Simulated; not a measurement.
# CuO2Ca2Cl2, a composed functional: a self-consistent calculation at fixed positions

Program: an electronic-structure code (development build), plane waves with its own PAW datasets. The cell is a known structure type with other elements put in, then strained and with its atoms displaced. It was generated, and needn't be a real material.

## Input

Lengths are in Å, energies in eV and positions fractional. Keys for the starting density, mixing and convergence are left out.

```yaml
crystal:
  lattice:
    - [0.016111, 3.846265, 0.069055]
    - [3.790222, 0.016111, -0.018023]
    - [1.943315, 1.777359, -8.405841]
  atoms:
    - { symbol: Cu, position: [0.996601, 0.987496, 0.002726] }
    - { symbol: O, position: [0.491322, 0.010283, 0.9911] }
    - { symbol: O, position: [0.975315, 0.498911, 0.00911] }
    - { symbol: Ca, position: [0.426923, 0.386991, 0.179743] }
    - { symbol: Ca, position: [0.581475, 0.626879, 0.820473] }
    - { symbol: Cl, position: [0.195817, 0.147157, 0.662291] }
    - { symbol: Cl, position: [0.827918, 0.83737, 0.343983] }
kpoints:
  mp_grid: { grid: [3, 3, 2], shift: [0, 0, 0] }
magnetization:
  spin_polarized: false
scf:
  occupations: { method: fermi_dirac, width: 0.0889 }
hamiltonian:
  pseudopotentials: { kind: paw }
  xc: { exchange: pbesol, correlation: pbesol, exx: { coeff: 0.413 } }
basis:
  ecutwfc: 420
```

## Result

The hybrid ran on the mesh above. Its free energy and density were then corrected to a 5×5×2 mesh, by adding the change that a PBEsol run showed between the two meshes.

- Free energy: -13496.9755 eV per cell, -1928.1394 eV per atom (its zero depends on the PAW datasets)
- Valence electrons: 65
- k-points at the start of the run: 10
- Spin: not polarised

Electrons near each atom are the smooth valence density's integral over a sphere (radii in Å: Cu 1.40, O 0.95, Ca 1.40, Cl 1.28). The spheres may overlap, only waves up to 11 Å⁻¹ are summed, and the values aren't ionic charges.

| Atom | Electrons |
|---|---|
| Cu 1 | 19.48 |
| O 2 | 5.76 |
| O 3 | 5.77 |
| Ca 4 | 8.45 |
| Ca 5 | 8.47 |
| Cl 6 | 6.25 |
| Cl 7 | 6.23 |

Long-wave Fourier components of the smooth valence density, as its integral over the cell times exp(-iG·r), in electrons:

| h k l | d, Å | Re | Im |
|---|---|---|---|
| 0 0 1 | 8.427 | 30.6 | -0.18 |
| 0 0 2 | 4.213 | 13.9 | -0.39 |
| 1 0 0 | 3.778 | 7.79 | 0.89 |
| 1 0 1 | 3.719 | 10.3 | -0.21 |
| 0 1 1 | 3.705 | 7.12 | 1.83 |
| 0 1 0 | 3.690 | 11.3 | 1.53 |
| 1 0 -1 | 3.228 | 7.48 | 2.04 |
| 0 1 2 | 3.156 | 6.42 | 1.36 |
| 0 1 -1 | 3.128 | 10.6 | -0.14 |
| 1 0 2 | 3.120 | 9.58 | 0.01 |
| 0 0 3 | 2.809 | 18.5 | -1.09 |
| 1 1 1 | 2.711 | 21.4 | -0.48 |
| 1 -1 0 | 2.687 | 20.9 | -2.47 |
| 1 1 0 | 2.595 | 5.69 | 0.56 |

This state isn't known to be the ground state.
